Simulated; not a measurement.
# Br6SnRb2Cl, a composed functional: a self-consistent calculation at fixed positions

Program: an electronic-structure code (development build), plane waves with its own PAW datasets. The cell is a crystal's, with a point defect. It was generated, and needn't be a real material.

## Input

Lengths are in Å, energies in eV and positions fractional. Keys for the starting density, mixing and convergence are left out.

```yaml
crystal:
  lattice:
    - [0.015937, 5.454924, 5.467107]
    - [5.452385, 0.002675, 5.480369]
    - [5.437617, 5.453417, 0.017444]
  atoms:
    - { symbol: Br, position: [0.750324, 0.233863, 0.236516] }
    - { symbol: Br, position: [0.209307, 0.721151, 0.285682] }
    - { symbol: Br, position: [0.276631, 0.781441, 0.664547] }
    - { symbol: Br, position: [0.72143, 0.259091, 0.810568] }
    - { symbol: Br, position: [0.249787, 0.266025, 0.70289] }
    - { symbol: Br, position: [0.718985, 0.748352, 0.223524] }
    - { symbol: Sn, position: [0.493436, 0.483336, 0.539188] }
    - { symbol: Rb, position: [0.266232, 0.199664, 0.259748] }
    - { symbol: Rb, position: [0.80864, 0.741461, 0.761657] }
    - { symbol: Cl, position: [0.82301, 0.076528, 0.023309] }
kpoints:
  mp_grid: { grid: [3, 3, 3], shift: [0.0, 0.5, 0.5] }
magnetization:
  spin_polarized: false
scf:
  occupations: { method: fermi_dirac }
  lower_state_search: "off"
hamiltonian:
  pseudopotentials: { kind: paw }
  xc: { exchange: rpw86, correlation: lda }
basis:
  ecutwfc: 420
```

## Result

- Free energy: -31082.1037 eV per cell, -3108.2104 eV per atom (its zero depends on the PAW datasets)
- Energy extrapolated to zero smearing: -31082.0550 eV per cell
- Valence electrons: 81
- k-points at the start of the run: 14
- Spin: not polarised

Electrons near each atom are the smooth valence density's integral over a sphere (radii in Å: Br 1.40, Sn 1.40, Rb 1.40, Cl 1.28). The spheres may overlap, only waves up to 11 Å⁻¹ are summed, and the values aren't ionic charges.

| Atom | Electrons |
|---|---|
| Br 1 | 6.22 |
| Br 2 | 6.09 |
| Br 3 | 6.23 |
| Br 4 | 6.94 |
| Br 5 | 6.15 |
| Br 6 | 6.20 |
| Sn 7 | 12.30 |
| Rb 8 | 7.44 |
| Rb 9 | 7.44 |
| Cl 10 | 6.97 |

Long-wave Fourier components of the smooth valence density, as its integral over the cell times exp(-iG·r), in electrons:

| h k l | d, Å | Re | Im |
|---|---|---|---|
| 1 1 1 | 6.309 | -8.72 | 3.74 |
| 0 1 0 | 6.305 | -5.14 | -3.44 |
| 1 0 0 | 6.284 | -9.04 | 4.09 |
| 0 0 1 | 6.282 | -8.07 | 0.53 |
| 1 1 0 | 5.465 | 12.6 | 6.54 |
| 1 0 1 | 5.453 | 11.7 | 12.9 |
| 0 1 1 | 5.437 | 13.1 | -9.56 |
| 1 2 1 | 3.865 | 15.5 | -1.92 |
| 2 1 1 | 3.861 | 11.6 | -3.59 |
| 0 1 -1 | 3.858 | 15.2 | 1.21 |
| 1 1 2 | 3.850 | 16.2 | -0.94 |
| 1 -1 0 | 3.850 | 11.2 | -0.50 |
| 1 0 -1 | 3.844 | 12.8 | 13.3 |
| 2 2 1 | 3.299 | 3.22 | 3.55 |

This state isn't known to be the ground state.
